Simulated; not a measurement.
# Be8Si4Mg4, PBE: a self-consistent calculation at fixed positions

Program: an electronic-structure code (development build), plane waves with its own PAW datasets. The cell is a known structure type with other elements put in, at an estimated volume. It was generated, and needn't be a real material.

## Input

Lengths are in Å, energies in eV and positions fractional. Keys for the starting density, mixing and convergence are left out.

```yaml
crystal:
  lattice:
    - [5.222166, 0.0, 0.0]
    - [0.0, 6.409492, 0.0]
    - [0.0, 0.0, 4.93804]
  atoms:
    - { symbol: Be, position: [0.04855, 0.09562, 0.3472] }
    - { symbol: Be, position: [0.95145, 0.90438, 0.8472] }
    - { symbol: Be, position: [0.45145, 0.59562, 0.8472] }
    - { symbol: Be, position: [0.54855, 0.40438, 0.3472] }
    - { symbol: Be, position: [0.10859, 0.65527, 0.4102] }
    - { symbol: Be, position: [0.89141, 0.34473, 0.9102] }
    - { symbol: Be, position: [0.39141, 0.15527, 0.9102] }
    - { symbol: Be, position: [0.60859, 0.84473, 0.4102] }
    - { symbol: Si, position: [0.0693, 0.1249, 0.0] }
    - { symbol: Si, position: [0.9307, 0.8751, 0.5] }
    - { symbol: Si, position: [0.4307, 0.6249, 0.5] }
    - { symbol: Si, position: [0.5693, 0.3751, 0.0] }
    - { symbol: Mg, position: [0.08448, 0.62255, 0.9866] }
    - { symbol: Mg, position: [0.91552, 0.37745, 0.4866] }
    - { symbol: Mg, position: [0.41552, 0.12255, 0.4866] }
    - { symbol: Mg, position: [0.58448, 0.87745, 0.9866] }
kpoints:
  mp_grid: { grid: [4, 3, 4], shift: [0.0, 0.5, 0.0] }
magnetization:
  spin_polarized: false
scf:
  occupations: { method: cold, width: 0.0351 }
  lower_state_search: "off"
hamiltonian:
  pseudopotentials: { kind: paw }
  xc: pbe
basis:
  ecutwfc: 420
```

## Result

- Free energy: -10936.3098 eV per cell, -683.5194 eV per atom (its zero depends on the PAW datasets)
- Energy extrapolated to zero smearing: -10936.3094 eV per cell
- Valence electrons: 72
- k-points at the start of the run: 18
- Spin: not polarised

Electrons near each atom are the smooth valence density's integral over a sphere (radii in Å: Be 1.31, Si 1.40, Mg 1.40). The spheres may overlap, only waves up to 11 Å⁻¹ are summed, and the values aren't ionic charges.

| Atom | Electrons |
|---|---|
| Be 1 | 3.16 |
| Be 2 | 3.16 |
| Be 3 | 3.16 |
| Be 4 | 3.16 |
| Be 5 | 3.07 |
| Be 6 | 3.07 |
| Be 7 | 3.07 |
| Be 8 | 3.07 |
| Si 9 | 4.70 |
| Si 10 | 4.70 |
| Si 11 | 4.70 |
| Si 12 | 4.70 |
| Mg 13 | 9.61 |
| Mg 14 | 9.61 |
| Mg 15 | 9.61 |
| Mg 16 | 9.61 |

Long-wave Fourier components of the smooth valence density, as its integral over the cell times exp(-iG·r), in electrons:

| h k l | d, Å | Re | Im |
|---|---|---|---|
| 1 1 0 | 4.048 | -12.8 | 0.00 |
| 1 -1 0 | 4.048 | -12.8 | 0.00 |
| 0 1 1 | 3.912 | -1.98 | 14.6 |
| 0 1 -1 | 3.912 | 1.98 | 14.6 |
| 0 2 0 | 3.205 | 0.87 | 0.00 |
| 1 1 1 | 3.131 | -0.95 | 8.40 |
| 1 1 -1 | 3.131 | 0.95 | 8.40 |
| 1 -1 1 | 3.131 | -0.95 | 8.40 |
| 1 -1 -1 | 3.131 | 0.95 | 8.40 |
| 1 2 0 | 2.731 | -17.1 | 0.00 |
| 1 -2 0 | 2.731 | 17.1 | 0.00 |
| 2 0 0 | 2.611 | 16.8 | 0.00 |
| 0 0 2 | 2.469 | 27.7 | 7.17 |
| 2 1 0 | 2.418 | 14.9 | 0.00 |

This state isn't known to be the ground state.
